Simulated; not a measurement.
# Zr2Zn4, r2SCAN: a self-consistent calculation at fixed positions

Program: an electronic-structure code (development build), plane waves with its own PAW datasets. The cell is a known structure type with other elements put in, at an estimated volume, with no exact symmetry. It was generated, and needn't be a real material.

## Input

Lengths are in Å, energies in eV and positions fractional. Keys for the starting density, mixing and convergence are left out.

```yaml
crystal:
  lattice:
    - [-0.06712686, 3.64897372, 3.57249406]
    - [3.69435759, -0.04794111, 3.5533093]
    - [3.63984863, 3.57528099, 0.00656686]
  atoms:
    - { symbol: Zr, position: [0.055557, 0.001597, 0.980362] }
    - { symbol: Zr, position: [0.314164, 0.132483, 0.244058] }
    - { symbol: Zn, position: [0.590802, 0.594602, 0.688564] }
    - { symbol: Zn, position: [0.185155, 0.609642, 0.565076] }
    - { symbol: Zn, position: [0.597486, 0.588286, 0.221576] }
    - { symbol: Zn, position: [0.617762, 0.145916, 0.640219] }
kpoints:
  mp_grid: { grid: [4, 4, 4], shift: [0.0, 0.0, 0.0] }
magnetization:
  spin_polarized: false
scf:
  occupations: { method: gaussian, width: 0.0374 }
  lower_state_search: "off"
hamiltonian:
  pseudopotentials: { kind: paw }
  xc: r2scan
basis:
  ecutwfc: 500
```

## Result

- Free energy: -21690.8410 eV per cell, -3615.1402 eV per atom (its zero depends on the PAW datasets)
- Energy extrapolated to zero smearing: -21690.8383 eV per cell
- Valence electrons: 72
- k-points at the start of the run: 36
- Spin: not polarised

Electrons near each atom are the smooth valence density's integral over a sphere (radii in Å: Zr 1.40, Zn 1.40). The spheres may overlap, only waves up to 11 Å⁻¹ are summed, and the values aren't ionic charges.

| Atom | Electrons |
|---|---|
| Zr 1 | 10.09 |
| Zr 2 | 10.29 |
| Zn 3 | 11.67 |
| Zn 4 | 12.10 |
| Zn 5 | 12.15 |
| Zn 6 | 11.82 |

Long-wave Fourier components of the smooth valence density, as the integral over the cell of the density times exp(-iG·r), in electrons:

| h k l | d, Å | Re | Im |
|---|---|---|---|
| 1 0 0 | 4.253 | -15.4 | -1.75 |
| 0 1 0 | 4.222 | -4.49 | 3.07 |
| 1 1 1 | 4.152 | -10.8 | -5.95 |
| 0 0 1 | 4.141 | -8.93 | 3.86 |
| 0 1 1 | 3.699 | 9.98 | -4.04 |
| 1 0 1 | 3.635 | 1.99 | 0.30 |
| 1 1 0 | 3.559 | 10.6 | -3.78 |
| 1 -1 0 | 2.637 | 7.60 | -4.30 |
| 1 0 -1 | 2.569 | 11.4 | 1.15 |
| 1 2 1 | 2.561 | 7.04 | 5.57 |
| 2 1 1 | 2.552 | 9.05 | -3.57 |
| 1 1 2 | 2.551 | 10.9 | 11.3 |
| 0 1 -1 | 2.534 | 9.14 | -0.88 |
| 1 -1 -1 | 2.243 | 16.6 | 5.59 |

This state isn't known to be the ground state.
